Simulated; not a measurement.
# Sr2F8Cu2, PBEsol: a self-consistent calculation at fixed positions

Program: an electronic-structure code (development build), plane waves with its own PAW datasets. The cell is strained, with displaced atoms. It was generated, and needn't be a real material.

## Input

Lengths are in Å, energies in eV and positions fractional. Keys for the starting density, mixing and convergence are left out.

```yaml
crystal:
  lattice:
    - [-0.063491, 5.875792, -0.025469]
    - [5.598877, -0.063491, -0.134613]
    - [2.894982, 2.930234, -5.587362]
  atoms:
    - { symbol: Sr, position: [0.249491, 0.244045, 0.50343] }
    - { symbol: Sr, position: [0.747143, 0.740807, 0.505274] }
    - { symbol: F, position: [0.789736, 0.279653, 0.754297] }
    - { symbol: F, position: [0.291082, 0.461574, 0.743806] }
    - { symbol: F, position: [0.460189, 0.97046, 0.74516] }
    - { symbol: F, position: [0.958826, 0.787289, 0.752185] }
    - { symbol: F, position: [0.713348, 0.545956, 0.245865] }
    - { symbol: F, position: [0.222927, 0.706259, 0.247295] }
    - { symbol: F, position: [0.035823, 0.217195, 0.248685] }
    - { symbol: F, position: [0.532804, 0.033519, 0.255068] }
    - { symbol: Cu, position: [0.497886, 0.001897, 0.998203] }
    - { symbol: Cu, position: [0.995348, 0.496558, 0.002631] }
kpoints:
  mp_grid: { grid: [4, 4, 3], shift: [0.5, 0.5, 0.5] }
magnetization:
  spin_polarized: false
scf:
  occupations: { method: methfessel_paxton, width: 0.1267 }
  lower_state_search: "off"
hamiltonian:
  pseudopotentials: { kind: paw }
  xc: pbesol
basis:
  ecutwfc: 420
```

## Result

- Free energy: -26574.9094 eV per cell, -2214.5758 eV per atom (its zero depends on the PAW datasets)
- Energy extrapolated to zero smearing: -26574.8996 eV per cell
- Valence electrons: 114
- k-points at the start of the run: 24
- Spin: not polarised

Electrons near each atom are the smooth valence density's integral over a sphere (radii in Å: Sr 1.40, F 0.96, Cu 1.40). The spheres may overlap, only waves up to 11 Å⁻¹ are summed, and the values aren't ionic charges.

| Atom | Electrons |
|---|---|
| Sr 1 | 8.01 |
| Sr 2 | 7.99 |
| F 3 | 6.70 |
| F 4 | 6.68 |
| F 5 | 6.67 |
| F 6 | 6.70 |
| F 7 | 6.68 |
| F 8 | 6.70 |
| F 9 | 6.70 |
| F 10 | 6.67 |
| Cu 11 | 19.07 |
| Cu 12 | 18.88 |

Long-wave Fourier components of the smooth valence density, as the integral over the cell of the density times exp(-iG·r), in electrons:

| h k l | d, Å | Re | Im |
|---|---|---|---|
| 0 0 1 | 5.503 | 19.3 | 0.31 |
| 1 0 1 | 5.203 | 0.43 | 0.66 |
| 1 0 0 | 5.162 | -0.61 | 0.12 |
| 0 1 1 | 5.084 | 0.51 | 0.70 |
| 0 1 0 | 4.894 | -0.07 | -0.61 |
| 1 -1 0 | 4.097 | -32.9 | -0.14 |
| 1 1 1 | 4.006 | -33.4 | -0.26 |
| 1 -1 -1 | 3.331 | -41.1 | -1.01 |
| 1 1 2 | 3.303 | -39.9 | -0.52 |
| 1 -1 1 | 3.243 | -38.9 | 0.15 |
| 1 1 0 | 3.178 | -39.9 | -1.38 |
| 0 1 2 | 3.136 | 0.30 | 1.08 |
| 1 0 2 | 3.125 | -0.38 | -0.22 |
| 1 0 -1 | 3.098 | 0.87 | 0.77 |

This state isn't known to be the ground state.
